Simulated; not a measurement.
# Pr2Co2AlC, PBE +U: a self-consistent calculation at fixed positions

Program: an electronic-structure code (development build), plane waves with its own PAW datasets. The cell matches entry 7713550 of the Crystallography Open Database, at 0.969 times its volume per atom.

## Input

Lengths are in Å, energies in eV and positions fractional. Keys for the starting density, mixing and convergence are left out.

```yaml
crystal:
  lattice:
    - [-2.04269842, 3.02531107, 4.3753027]
    - [2.04269842, -3.02531107, 4.3753027]
    - [2.04269842, 3.02531107, -4.3753027]
  atoms:
    - { symbol: Pr, position: [0.19019, 0.69019, 0.5] }
    - { symbol: Pr, position: [0.80981, 0.30981, 0.5] }
    - { symbol: Co, position: [0.29263, 0.0, 0.29263] }
    - { symbol: Co, position: [0.70737, 0.0, 0.70737] }
    - { symbol: Al, position: [0.5, 0.5, 0.0] }
    - { symbol: C, position: [0.0, 0.0, 0.0] }
kpoints:
  mp_grid: { grid: [4, 5, 5], shift: [0.5, 0.5, 0.5] }
magnetization:
  spin_polarized: true
scf:
  occupations: { method: methfessel_paxton, width: 0.0132 }
hamiltonian:
  pseudopotentials: { kind: paw }
  xc: pbe
  hubbard:
    projectors: all-electron-ortho-atomic
    sites: [{ species: Co, l: d, u_eff: 4.32 }]
basis:
  ecutwfc: 420
```

## Result

- Free energy: -24905.2536 eV per cell, -4150.8756 eV per atom (its zero depends on the PAW datasets)
- Energy extrapolated to zero smearing: -24905.2536 eV per cell
- Valence electrons: 67
- k-points at the start of the run: 50 (the crystal's symmetry wasn't imposed)
- Spin: collinear
- Total spin moment of the cell: about 4.7 μB

Electrons near each atom are the smooth valence density's integral over a sphere (radii in Å: Pr 1.40, Co 1.39, Al 1.40, C 1.06). The spheres may overlap, only waves up to 11 Å⁻¹ are summed, and the values aren't ionic charges. The spin moments are the program's own, from other spheres that don't overlap.

| Atom | Electrons | Spin moment, μB |
|---|---|---|
| Pr 1 | 10.49 | 2.06 |
| Pr 2 | 10.49 | 2.06 |
| Co 3 | 17.26 | 1.20 |
| Co 4 | 17.22 | -1.34 |
| Al 5 | 2.38 | -0.01 |
| C 6 | 4.03 | -0.02 |

Long-wave Fourier components of the smooth valence density, as its integral over the cell times exp(-iG·r), in electrons:

| h k l | d, Å | Re | Im |
|---|---|---|---|
| 0 1 -1 | 4.977 | 0.40 | 0.02 |
| 1 0 0 | 4.977 | 0.40 | -0.02 |
| 1 1 -1 | 4.375 | 21.7 | 0.00 |
| 1 0 -1 | 3.702 | 24.2 | 0.01 |
| 0 1 0 | 3.702 | 24.2 | -0.01 |
| 0 0 1 | 3.386 | -16.7 | -0.03 |
| 1 -1 0 | 3.386 | -16.7 | -0.04 |
| 1 -1 1 | 3.025 | -7.39 | 0.03 |
| 0 2 -1 | 2.678 | 3.00 | 0.02 |
| 1 1 -2 | 2.678 | 3.01 | 0.01 |
| 2 0 -1 | 2.678 | 3.00 | -0.02 |
| 1 1 0 | 2.678 | 3.01 | -0.01 |
| 1 2 -2 | 2.627 | -12.7 | 0.02 |
| 2 1 -1 | 2.627 | -12.7 | -0.02 |

A later search on this cell and these settings reached a lower state, so the state above isn't the ground state. An open f shell has many self-consistent states, and a run often ends in a higher one.
